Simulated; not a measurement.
# Sn2Cd2S8Li4, r2SCAN: a self-consistent calculation at fixed positions

Program: an electronic-structure code (development build), plane waves with its own PAW datasets. The cell is strained, with displaced atoms. It was generated, and needn't be a real material.

## Input

Lengths are in Å, energies in eV and positions fractional. Keys for the starting density, mixing and convergence are left out.

```yaml
crystal:
  lattice:
    - [7.863615, 0.074309, -0.081657]
    - [0.065089, 6.711273, 0.009158]
    - [-0.0666, 0.008527, 6.353399]
  atoms:
    - { symbol: Sn, position: [0.501006, 0.159612, 0.794939] }
    - { symbol: Sn, position: [0.001088, 0.814295, 0.278022] }
    - { symbol: Cd, position: [0.4962, 0.867124, 0.314133] }
    - { symbol: Cd, position: [0.974677, 0.165701, 0.810739] }
    - { symbol: S, position: [0.499235, 0.191743, 0.182011] }
    - { symbol: S, position: [0.001469, 0.811192, 0.675127] }
    - { symbol: S, position: [0.51378, 0.859258, 0.716946] }
    - { symbol: S, position: [0.006639, 0.142014, 0.214296] }
    - { symbol: S, position: [0.24212, 0.329371, 0.659803] }
    - { symbol: S, position: [0.247433, 0.672941, 0.168621] }
    - { symbol: S, position: [0.747946, 0.335807, 0.681909] }
    - { symbol: S, position: [0.750178, 0.682991, 0.17018] }
    - { symbol: Li, position: [0.25203, 0.311885, 0.304534] }
    - { symbol: Li, position: [0.2305, 0.650667, 0.812216] }
    - { symbol: Li, position: [0.751594, 0.346241, 0.327998] }
    - { symbol: Li, position: [0.742569, 0.676904, 0.818582] }
kpoints:
  mp_grid: { grid: [3, 3, 3], shift: [0.0, 0.5, 0.0] }
magnetization:
  spin_polarized: false
scf:
  occupations: { method: fermi_dirac }
  lower_state_search: "off"
hamiltonian:
  pseudopotentials: { kind: paw }
  xc: r2scan
basis:
  ecutwfc: 500
```

## Result

- Free energy: -36694.3543 eV per cell, -2293.3971 eV per atom (its zero depends on the PAW datasets)
- Energy extrapolated to zero smearing: -36694.3543 eV per cell
- Valence electrons: 128
- k-points at the start of the run: 14
- Spin: not polarised

Electrons near each atom are the smooth valence density's integral over a sphere (radii in Å: Sn 1.40, Cd 1.40, S 1.32, Li 1.40). The spheres may overlap, only waves up to 11 Å⁻¹ are summed, and the values aren't ionic charges.

| Atom | Electrons |
|---|---|
| Sn 1 | 12.60 |
| Sn 2 | 12.61 |
| Cd 3 | 18.84 |
| Cd 4 | 18.90 |
| S 5 | 5.49 |
| S 6 | 5.40 |
| S 7 | 5.69 |
| S 8 | 5.53 |
| S 9 | 5.39 |
| S 10 | 5.50 |
| S 11 | 5.56 |
| S 12 | 5.52 |
| Li 13 | 3.15 |
| Li 14 | 3.07 |
| Li 15 | 2.94 |
| Li 16 | 3.16 |

Long-wave Fourier components of the smooth valence density, as the integral over the cell of the density times exp(-iG·r), in electrons:

| h k l | d, Å | Re | Im |
|---|---|---|---|
| 1 0 0 | 7.861 | 0.35 | 2.65 |
| 0 1 0 | 6.710 | 28.3 | -1.15 |
| 0 0 1 | 6.352 | 0.82 | -0.14 |
| 1 1 0 | 5.153 | -3.06 | -4.85 |
| 1 -1 0 | 5.056 | -6.27 | 7.25 |
| 1 0 -1 | 4.992 | 9.81 | -8.01 |
| 1 0 1 | 4.891 | 1.93 | 10.8 |
| 0 1 1 | 4.620 | 34.6 | -10.5 |
| 0 1 -1 | 4.606 | -35.1 | -7.08 |
| 1 1 -1 | 4.024 | 4.60 | -6.67 |
| 1 -1 -1 | 3.987 | 8.44 | -3.04 |
| 1 1 1 | 3.980 | 6.24 | 8.79 |
| 2 0 0 | 3.931 | 40.9 | 3.13 |
| 1 -1 1 | 3.926 | -0.86 | 4.17 |

This state isn't known to be the ground state.
